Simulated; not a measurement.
# Bi2Nd3IO4Sb4Cu2, r2SCAN: a self-consistent calculation at fixed positions

Program: an electronic-structure code (development build), plane waves with its own PAW datasets. The cell is a stack of two films. It was generated, and needn't be a real material.

## Input

Lengths are in Å, energies in eV and positions fractional. Keys for the starting density, mixing and convergence are left out.

```yaml
crystal:
  lattice:
    - [9.821713, -0.04191, 0.02385]
    - [-0.021061, 4.805216, -0.116829]
    - [0.01778, -0.173306, 7.333594]
  atoms:
    - { symbol: Bi, position: [0.452721, 0.780016, 0.107706] }
    - { symbol: Bi, position: [0.955438, 0.786146, 0.103744] }
    - { symbol: Nd, position: [0.698425, 0.260353, 0.118984] }
    - { symbol: I, position: [0.209202, 0.301668, 0.117994] }
    - { symbol: O, position: [0.541016, 0.545588, 0.291244] }
    - { symbol: O, position: [0.537774, 0.016504, 0.330268] }
    - { symbol: O, position: [0.852755, 0.517312, 0.338246] }
    - { symbol: O, position: [0.815864, 0.061667, 0.30034] }
    - { symbol: Nd, position: [0.079292, 0.062615, 0.539651] }
    - { symbol: Nd, position: [0.595167, 0.62793, 0.809961] }
    - { symbol: Sb, position: [0.477952, 0.109744, 0.55501] }
    - { symbol: Sb, position: [0.177465, 0.582697, 0.837932] }
    - { symbol: Sb, position: [0.298293, 0.574884, 0.570924] }
    - { symbol: Sb, position: [0.313856, 0.109521, 0.838851] }
    - { symbol: Cu, position: [0.81978, 0.590702, 0.572923] }
    - { symbol: Cu, position: [0.830857, 0.104507, 0.814247] }
kpoints:
  mp_grid: { grid: [2, 4, 3], shift: [0.5, 0.0, 0.0] }
magnetization:
  spin_polarized: false
scf:
  occupations: { method: fermi_dirac, width: 0.1313 }
  lower_state_search: standard
hamiltonian:
  pseudopotentials: { kind: paw }
  xc: r2scan
basis:
  ecutwfc: 500
```

## Result

- Free energy: -95896.8088 eV per cell, -5993.5505 eV per atom (its zero depends on the PAW datasets)
- Energy extrapolated to zero smearing: -95895.9997 eV per cell
- Valence electrons: 211
- k-points at the start of the run: 12
- Spin: not polarised

Electrons near each atom are the smooth valence density's integral over a sphere (radii in Å: Bi 1.40, Nd 1.40, I 1.40, O 0.95, Sb 1.40, Cu 1.40). The spheres may overlap, only waves up to 11 Å⁻¹ are summed, and the values aren't ionic charges.

| Atom | Electrons |
|---|---|
| Bi 1 | 13.26 |
| Bi 2 | 12.74 |
| Nd 3 | 11.79 |
| I 4 | 15.42 |
| O 5 | 5.66 |
| O 6 | 5.86 |
| O 7 | 5.60 |
| O 8 | 5.60 |
| Nd 9 | 11.49 |
| Nd 10 | 11.73 |
| Sb 11 | 13.66 |
| Sb 12 | 13.77 |
| Sb 13 | 13.55 |
| Sb 14 | 13.63 |
| Cu 15 | 18.73 |
| Cu 16 | 18.32 |

Long-wave Fourier components of the smooth valence density, as its integral over the cell times exp(-iG·r), in electrons:

| h k l | d, Å | Re | Im |
|---|---|---|---|
| 1 0 0 | 9.821 | -5.49 | 2.36 |
| 0 0 1 | 7.327 | 4.89 | 16.2 |
| 1 0 1 | 5.886 | 10.0 | -3.25 |
| 1 0 -1 | 5.860 | -7.16 | -13.0 |
| 2 0 0 | 4.911 | -21.3 | 22.7 |
| 0 1 0 | 4.801 | -1.76 | -2.63 |
| 1 -1 0 | 4.328 | 2.26 | 4.59 |
| 1 1 0 | 4.299 | -5.78 | 3.49 |
| 0 1 -1 | 4.107 | 7.99 | -4.50 |
| 2 0 1 | 4.088 | -17.1 | -35.0 |
| 2 0 -1 | 4.071 | 1.65 | 10.9 |
| 0 1 1 | 3.930 | 7.31 | -3.65 |
| 1 -1 1 | 3.802 | -1.12 | 20.7 |
| 1 1 -1 | 3.776 | 11.5 | 2.85 |

This state isn't known to be the ground state.
